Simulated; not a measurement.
# NdAg2, HSE06: a self-consistent calculation at fixed positions

Program: an electronic-structure code (development build), plane waves with its own PAW datasets. The cell matches entry 1509678 of the Crystallography Open Database, at 1.033 times its volume per atom.

## Input

Lengths are in Å, energies in eV and positions fractional. Keys for the starting density, mixing and convergence are left out.

```yaml
crystal:
  lattice:
    - [4.84088184, 0.0, 0.0]
    - [-2.42044092, 4.19233104, 0.0]
    - [0.0, 0.0, 7.13648482]
  atoms:
    - { symbol: Nd, position: [0.0, 0.0, 0.0], spin: 3.0 }
    - { symbol: Ag, position: [0.3333, 0.6667, 0.5] }
    - { symbol: Ag, position: [0.6666, 0.3333, 0.5] }
kpoints:
  mp_grid: { grid: [3, 3, 2], shift: [0, 0, 0] }
magnetization:
  spin_polarized: true
scf:
  occupations: { method: fermi_dirac }
hamiltonian:
  pseudopotentials: { kind: paw }
  xc: hse06
basis:
  ecutwfc: 420
```

## Result

The hybrid ran on the mesh above. Its free energy and density were then corrected to a 4×4×3 mesh, by adding the change that a PBE run showed between the two meshes.

- Free energy: -22519.3760 eV per cell, -7506.4587 eV per atom (its zero depends on the PAW datasets)
- Valence electrons: 52
- Spin: collinear
- Total spin moment of the cell: about 4.6 μB

Electrons near each atom are the smooth valence density's integral over a sphere (radii in Å: Nd 1.40, Ag 1.40). The spheres may overlap, only waves up to 11 Å⁻¹ are summed, and the values aren't ionic charges. The spin moments are the program's own, from other spheres that don't overlap.

| Atom | Electrons | Spin moment, μB |
|---|---|---|
| Nd 1 | 11.52 | 4.15 |
| Ag 2 | 17.94 | 0.01 |
| Ag 3 | 17.94 | 0.01 |

Long-wave Fourier components of the smooth valence density, as its integral over the cell times exp(-iG·r), in electrons:

| h k l | d, Å | Re | Im |
|---|---|---|---|
| 0 0 1 | 7.136 | -23.5 | 0.00 |
| 0 1 0 | 4.192 | -6.22 | 0.00 |
| 1 0 0 | 4.192 | -6.23 | 0.00 |
| 1 -1 0 | 4.192 | -6.23 | 0.00 |
| 0 1 1 | 3.615 | 22.3 | 0.00 |
| 0 1 -1 | 3.615 | 22.3 | 0.00 |
| 1 0 1 | 3.615 | 22.3 | 0.00 |
| 1 0 -1 | 3.615 | 22.3 | 0.00 |
| 1 -1 1 | 3.615 | 22.3 | 0.00 |
| 1 -1 -1 | 3.615 | 22.3 | 0.00 |
| 0 0 2 | 3.568 | 36.3 | 0.00 |
| 0 1 2 | 2.717 | -5.59 | 0.00 |
| 0 1 -2 | 2.717 | -5.59 | 0.00 |
| 1 0 2 | 2.717 | -5.60 | 0.00 |

This state isn't known to be the ground state. A hybrid can settle in a wrong state on a partly filled d or f shell, so these values are doubtful.
